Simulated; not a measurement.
# RbNbO3, HSE06: a self-consistent calculation at fixed positions

Program: an electronic-structure code (development build), plane waves with its own PAW datasets. The cell is a known structure type with other elements put in, then strained and with its atoms displaced. It was generated, and needn't be a real material.

## Input

Lengths are in Å, energies in eV and positions fractional. Keys for the starting density, mixing and convergence are left out.

```yaml
crystal:
  lattice:
    - [4.34479, 0.041448, -0.066656]
    - [0.041448, 4.165542, -0.069228]
    - [-0.066656, -0.069228, 4.275864]
  atoms:
    - { symbol: Rb, position: [0.97283, 0.009328, 0.000454], spin: 0.0 }
    - { symbol: Nb, position: [0.481394, 0.513151, 0.50735], spin: 1.0 }
    - { symbol: O, position: [0.013027, 0.480869, 0.465085], spin: 0.0 }
    - { symbol: O, position: [0.544362, 0.023651, 0.518026], spin: 0.0 }
    - { symbol: O, position: [0.48727, 0.511654, 0.030518], spin: 0.0 }
kpoints:
  mp_grid: { grid: [3, 3, 3], shift: [0, 0, 0] }
magnetization:
  spin_polarized: true
scf:
  occupations: { method: fermi_dirac, width: 0.056 }
hamiltonian:
  pseudopotentials: { kind: paw }
  xc: hse06
basis:
  ecutwfc: 420
```

## Result

The hybrid ran on the mesh above. Its free energy and density were then corrected to a 4×4×4 mesh, by adding the change that a PBE run showed between the two meshes.

- Free energy: -9529.2079 eV per cell, -1905.8416 eV per atom (its zero depends on the PAW datasets)
- Valence electrons: 40
- k-points at the start of the run: 14
- Spin: collinear, with every site's spin moment under 0.01 μB

Electrons near each atom are the smooth valence density's integral over a sphere (radii in Å: Rb 1.40, Nb 1.40, O 0.95). The spheres may overlap, only waves up to 11 Å⁻¹ are summed, and the values aren't ionic charges.

| Atom | Electrons |
|---|---|
| Rb 1 | 7.52 |
| Nb 2 | 11.10 |
| O 3 | 5.64 |
| O 4 | 5.68 |
| O 5 | 5.66 |

Long-wave Fourier components of the smooth valence density, as the integral over the cell of the density times exp(-iG·r), in electrons:

| h k l | d, Å | Re | Im |
|---|---|---|---|
| 1 0 0 | 4.343 | -7.95 | 0.56 |
| 0 0 1 | 4.273 | -8.01 | -1.24 |
| 0 1 0 | 4.163 | -7.99 | -0.69 |
| 1 0 -1 | 3.093 | 6.56 | 1.21 |
| 1 1 0 | 3.034 | 6.60 | 2.52 |
| 0 1 -1 | 3.031 | 6.19 | -1.32 |
| 1 0 1 | 3.000 | 5.78 | -0.61 |
| 1 -1 0 | 2.978 | 5.90 | 4.42 |
| 0 1 1 | 2.935 | 5.93 | 2.80 |
| 1 1 -1 | 2.528 | 9.44 | -1.24 |
| 1 -1 1 | 2.446 | 9.27 | -1.15 |
| 1 -1 -1 | 2.440 | 8.90 | -0.88 |
| 1 1 1 | 2.423 | 8.56 | -1.37 |
| 2 0 0 | 2.171 | 15.9 | -0.08 |

This state isn't known to be the ground state.
